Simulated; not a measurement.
# O5Na5Hg, PBE: a self-consistent calculation at fixed positions

Program: an electronic-structure code (development build), plane waves with its own PAW datasets. The system is an isolated atom, molecule or cluster in a periodic box.

## Input

Lengths are in Å, energies in eV and positions fractional. Keys for the starting density, mixing and convergence are left out.

```yaml
crystal:
  lattice:
    - [15.888932, 0.0, 0.0]
    - [0.0, 15.888932, 0.0]
    - [0.0, 0.0, 15.888932]
  atoms:
    - { symbol: O, position: [0.5, 0.284474322, 0.5] }
    - { symbol: O, position: [0.284474322, 0.5, 0.5] }
    - { symbol: Na, position: [0.392237161, 0.392237161, 0.476496358] }
    - { symbol: Na, position: [0.5, 0.5, 0.350583988] }
    - { symbol: O, position: [0.5, 0.5, 0.5] }
    - { symbol: Na, position: [0.607762839, 0.392237161, 0.476496358] }
    - { symbol: O, position: [0.715525678, 0.5, 0.5] }
    - { symbol: Na, position: [0.392237161, 0.607762839, 0.476496358] }
    - { symbol: O, position: [0.5, 0.715525678, 0.5] }
    - { symbol: Na, position: [0.607762839, 0.607762839, 0.476496358] }
    - { symbol: Hg, position: [0.5, 0.5, 0.623394122] }
kpoints:
  mp_grid: { grid: [1, 1, 1], shift: [0.0, 0.0, 0.0] }
magnetization:
  spin_polarized: true
scf:
  occupations: { method: fermi_dirac }
hamiltonian:
  pseudopotentials: { kind: paw }
  xc: pbe
basis:
  ecutwfc: 420
```

## Result

- Free energy: -24069.5357 eV per cell, -2188.1396 eV per atom (its zero depends on the PAW datasets)
- Energy extrapolated to zero smearing: -24069.4544 eV per cell
- Valence electrons: 95
- k-points at the start of the run: 1
- Spin: collinear
- Total spin moment of the cell: about 5.0 μB

Electrons near each atom are the smooth valence density's integral over a sphere (radii in Å: O 0.95, Na 1.40, Hg 1.40). The spheres may overlap, only waves up to 11 Å⁻¹ are summed, and the values aren't ionic charges. The spin moments are the program's own, from other spheres that don't overlap.

| Atom | Electrons | Spin moment, μB |
|---|---|---|
| O 1 | 5.28 | 1.00 |
| O 2 | 5.28 | 1.00 |
| Na 3 | 8.25 | 0.00 |
| Na 4 | 8.18 | 0.00 |
| O 5 | 5.60 | 0.19 |
| Na 6 | 8.25 | 0.00 |
| O 7 | 5.28 | 1.00 |
| Na 8 | 8.25 | 0.00 |
| O 9 | 5.28 | 1.00 |
| Na 10 | 8.25 | 0.00 |
| Hg 11 | 18.66 | 0.07 |

Long-wave Fourier components of the smooth valence density, as its integral over the cell times exp(-iG·r), in electrons:

| h k l | d, Å | Re | Im |
|---|---|---|---|
| 0 0 1 | 15.889 | -84.3 | 2.02 |
| 0 1 0 | 15.889 | -76.2 | 0.00 |
| 1 0 0 | 15.889 | -76.2 | 0.00 |
| 0 1 1 | 11.235 | 66.0 | -2.93 |
| 0 1 -1 | 11.235 | 66.0 | 2.93 |
| 1 0 1 | 11.235 | 66.0 | -2.93 |
| 1 0 -1 | 11.235 | 66.0 | 2.93 |
| 1 1 0 | 11.235 | 59.4 | 0.00 |
| 1 -1 0 | 11.235 | 59.4 | 0.00 |
| 1 1 1 | 9.174 | -49.7 | 3.59 |
| 1 1 -1 | 9.174 | -49.7 | -3.59 |
| 1 -1 1 | 9.174 | -49.7 | 3.59 |
| 1 -1 -1 | 9.174 | -49.7 | -3.59 |
| 0 0 2 | 7.944 | 60.0 | -1.09 |

This state isn't known to be the ground state.
